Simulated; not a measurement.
# ZnAg, a composed functional: a self-consistent calculation at fixed positions

Program: an electronic-structure code (development build), plane waves with its own PAW datasets. The cell matches entry 1509567 of the Crystallography Open Database, at 1.007 times its volume per atom.

## Input

Lengths are in Å, energies in eV and positions fractional. Keys for the starting density, mixing and convergence are left out.

```yaml
crystal:
  lattice:
    - [3.095146, 0.0, 0.0]
    - [0.0, 3.095146, 0.0]
    - [0.0, 0.0, 3.095146]
  atoms:
    - { symbol: Zn, position: [0.5, 0.5, 0.5] }
    - { symbol: Ag, position: [0.0, 0.0, 0.0] }
kpoints:
  mp_grid: { grid: [4, 4, 4], shift: [0, 0, 0] }
magnetization:
  spin_polarized: false
scf:
  occupations: { method: fermi_dirac, width: 0.0102 }
hamiltonian:
  pseudopotentials: { kind: paw }
  xc:
    exchange: pbe
    correlation: pbe
    exx: [{ coeff: 0.398, omega: 0.999 }, { coeff: 0.045 }]
basis:
  ecutwfc: 420
```

## Result

The hybrid ran on the mesh above. Its free energy and density were then corrected to a 6×6×6 mesh, by adding the change that a PBE run showed between the two meshes.

- Free energy: -10913.9687 eV per cell, -5456.9844 eV per atom (its zero depends on the PAW datasets)
- Valence electrons: 31
- k-points at the start of the run: 10
- Spin: not polarised

Electrons near each atom are the smooth valence density's integral over a sphere (radii in Å: Zn 1.40, Ag 1.40). The spheres may overlap, only waves up to 11 Å⁻¹ are summed, and the values aren't ionic charges.

| Atom | Electrons |
|---|---|
| Zn 1 | 11.43 |
| Ag 2 | 18.20 |

Long-wave Fourier components of the smooth valence density, as its integral over the cell times exp(-iG·r), in electrons:

| h k l | d, Å | Re | Im |
|---|---|---|---|
| 0 0 1 | 3.095 | 4.33 | 0.00 |
| 0 1 0 | 3.095 | 4.33 | 0.00 |
| 1 0 0 | 3.095 | 4.33 | 0.00 |
| 0 1 1 | 2.189 | 16.2 | 0.00 |
| 0 1 -1 | 2.189 | 16.2 | 0.00 |
| 1 0 1 | 2.189 | 16.2 | 0.00 |
| 1 0 -1 | 2.189 | 16.2 | 0.00 |
| 1 1 0 | 2.189 | 16.2 | 0.00 |
| 1 -1 0 | 2.189 | 16.2 | 0.00 |
| 1 1 1 | 1.787 | 1.22 | 0.00 |
| 1 1 -1 | 1.787 | 1.22 | 0.00 |
| 1 -1 1 | 1.787 | 1.22 | 0.00 |
| 1 -1 -1 | 1.787 | 1.22 | 0.00 |
| 0 0 2 | 1.548 | 10.5 | 0.00 |

This state isn't known to be the ground state.
